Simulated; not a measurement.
# Pb2Ag2Br2O4, a composed functional: a self-consistent calculation at fixed positions

Program: an electronic-structure code (development build), plane waves with its own PAW datasets. The cell is a slab in vacuum. It was generated, and needn't be a real material.

## Input

Lengths are in Å, energies in eV and positions fractional. Keys for the starting density, mixing and convergence are left out.

```yaml
crystal:
  lattice:
    - [5.5506, 0.0, 0.0]
    - [-0.127274, 6.621787, 0.0]
    - [0.0, 0.0, 17.506436]
  atoms:
    - { symbol: Pb, position: [0.735478, 0.68945, 0.060307] }
    - { symbol: Pb, position: [0.257619, 0.07345, 0.129729] }
    - { symbol: Ag, position: [0.720832, 0.855025, 0.275208] }
    - { symbol: Ag, position: [0.248532, 0.553643, 0.211449] }
    - { symbol: Br, position: [0.742549, 0.292215, 0.159071] }
    - { symbol: Br, position: [0.236871, 0.462745, 0.020634] }
    - { symbol: O, position: [0.987636, 0.795117, 0.16818] }
    - { symbol: O, position: [0.50288, 0.974857, 0.028787] }
    - { symbol: O, position: [0.984505, 0.979924, 0.022899] }
    - { symbol: O, position: [0.482728, 0.785676, 0.166584] }
kpoints:
  mp_grid: { grid: [3, 3, 1], shift: [0.5, 0.0, 0.0] }
magnetization:
  spin_polarized: false
scf:
  occupations: { method: gaussian, width: 0.0241 }
hamiltonian:
  pseudopotentials: { kind: paw }
  xc:
    exchange: { pbe: { weight: 1.0, kappa: 0.904, mu: 0.2691 } }
    correlation: { pbe: 1.0 }
basis:
  ecutwfc: 420
```

## Result

- Free energy: -47147.2078 eV per cell, -4714.7208 eV per atom (its zero depends on the PAW datasets)
- Energy extrapolated to zero smearing: -47147.2044 eV per cell
- Valence electrons: 104
- k-points at the start of the run: 5
- Spin: not polarised

Electrons near each atom are the smooth valence density's integral over a sphere (radii in Å: Pb 1.40, Ag 1.40, Br 1.40, O 0.95). The spheres may overlap, only waves up to 11 Å⁻¹ are summed, and the values aren't ionic charges.

| Atom | Electrons |
|---|---|
| Pb 1 | 11.76 |
| Pb 2 | 11.80 |
| Ag 3 | 17.77 |
| Ag 4 | 17.84 |
| Br 5 | 5.98 |
| Br 6 | 5.94 |
| O 7 | 5.44 |
| O 8 | 5.34 |
| O 9 | 5.29 |
| O 10 | 5.50 |

Long-wave Fourier components of the smooth valence density, as its integral over the cell times exp(-iG·r), in electrons:

| h k l | d, Å | Re | Im |
|---|---|---|---|
| 0 0 1 | 17.506 | 51.9 | -70.4 |
| 0 0 2 | 8.753 | -15.8 | -45.4 |
| 0 1 0 | 6.622 | 7.54 | 30.6 |
| 0 1 1 | 6.194 | 27.9 | 5.45 |
| 0 1 -1 | 6.194 | -20.1 | 11.3 |
| 0 0 3 | 5.835 | -9.31 | 2.11 |
| 1 0 0 | 5.550 | -4.22 | 0.14 |
| 1 0 1 | 5.290 | -0.60 | -1.88 |
| 1 0 -1 | 5.290 | -0.40 | -9.60 |
| 0 1 2 | 5.281 | 10.6 | -12.4 |
| 0 1 -2 | 5.281 | -0.25 | -12.7 |
| 1 0 2 | 4.687 | -9.68 | 1.74 |
| 1 0 -2 | 4.687 | 14.6 | 0.35 |
| 0 1 3 | 4.378 | -0.46 | -3.66 |

This state isn't known to be the ground state.
